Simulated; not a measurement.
# O6Fe2B2, a composed functional: a self-consistent calculation at fixed positions

Program: an electronic-structure code (development build), plane waves with its own PAW datasets. The cell is a known structure type with other elements put in, at an estimated volume. It was generated, and needn't be a real material.

## Input

Lengths are in Å, energies in eV and positions fractional. Keys for the starting density, mixing and convergence are left out.

```yaml
crystal:
  lattice:
    - [2.26879645, 3.92966968, 0.0]
    - [-2.26879645, 3.92966968, 0.0]
    - [0.0, -2.61977713, 4.83946093]
  atoms:
    - { symbol: O, position: [0.95163, 0.25, 0.75] }
    - { symbol: O, position: [0.54837, 0.95163, 0.75] }
    - { symbol: O, position: [0.25, 0.54837, 0.75] }
    - { symbol: O, position: [0.04837, 0.75, 0.25] }
    - { symbol: O, position: [0.45163, 0.04837, 0.25] }
    - { symbol: O, position: [0.75, 0.45163, 0.25] }
    - { symbol: Fe, position: [0.0, 0.0, 0.0] }
    - { symbol: Fe, position: [0.5, 0.5, 0.5] }
    - { symbol: B, position: [0.25, 0.25, 0.75] }
    - { symbol: B, position: [0.75, 0.75, 0.25] }
kpoints:
  mp_grid: { grid: [5, 5, 4], shift: [0.0, 0.0, 0.5] }
magnetization:
  spin_polarized: false
scf:
  occupations: { method: fermi_dirac }
  lower_state_search: "off"
hamiltonian:
  pseudopotentials: { kind: paw }
  xc:
    exchange: { pbe: { weight: 1.0, kappa: 1.022, mu: 0.114 } }
    correlation: lda
basis:
  ecutwfc: 420
```

## Result

- Free energy: -12652.0227 eV per cell, -1265.2023 eV per atom (its zero depends on the PAW datasets)
- Energy extrapolated to zero smearing: -12651.8660 eV per cell
- Valence electrons: 74
- k-points at the start of the run: 30
- Spin: not polarised

Electrons near each atom are the smooth valence density's integral over a sphere (radii in Å: O 0.95, Fe 1.40, B 1.15). The spheres may overlap, only waves up to 11 Å⁻¹ are summed, and the values aren't ionic charges.

| Atom | Electrons |
|---|---|
| O 1 | 5.89 |
| O 2 | 5.89 |
| O 3 | 5.89 |
| O 4 | 5.89 |
| O 5 | 5.89 |
| O 6 | 5.89 |
| Fe 7 | 16.08 |
| Fe 8 | 16.08 |
| B 9 | 5.61 |
| B 10 | 5.61 |

Long-wave Fourier components of the smooth valence density, as its integral over the cell times exp(-iG·r), in electrons:

| h k l | d, Å | Re | Im |
|---|---|---|---|
| 1 1 0 | 3.456 | 17.5 | 0.00 |
| 0 1 -1 | 3.456 | 17.5 | 0.00 |
| 1 0 -1 | 3.456 | 17.5 | 0.00 |
| 0 1 1 | 2.666 | 26.3 | 0.00 |
| 1 1 -2 | 2.666 | 26.3 | 0.00 |
| 1 0 1 | 2.666 | 26.3 | 0.00 |
| 0 0 2 | 2.420 | -4.67 | 0.00 |
| 1 2 -1 | 2.269 | 10.0 | 0.00 |
| 2 1 -1 | 2.269 | 10.0 | 0.00 |
| 1 -1 0 | 2.269 | 10.0 | 0.00 |
| 1 2 0 | 2.054 | -15.6 | 0.00 |
| 1 2 -2 | 2.054 | 15.6 | 0.00 |
| 2 1 0 | 2.054 | 15.6 | 0.00 |
| 1 -1 1 | 2.054 | -15.6 | 0.00 |

This state isn't known to be the ground state.
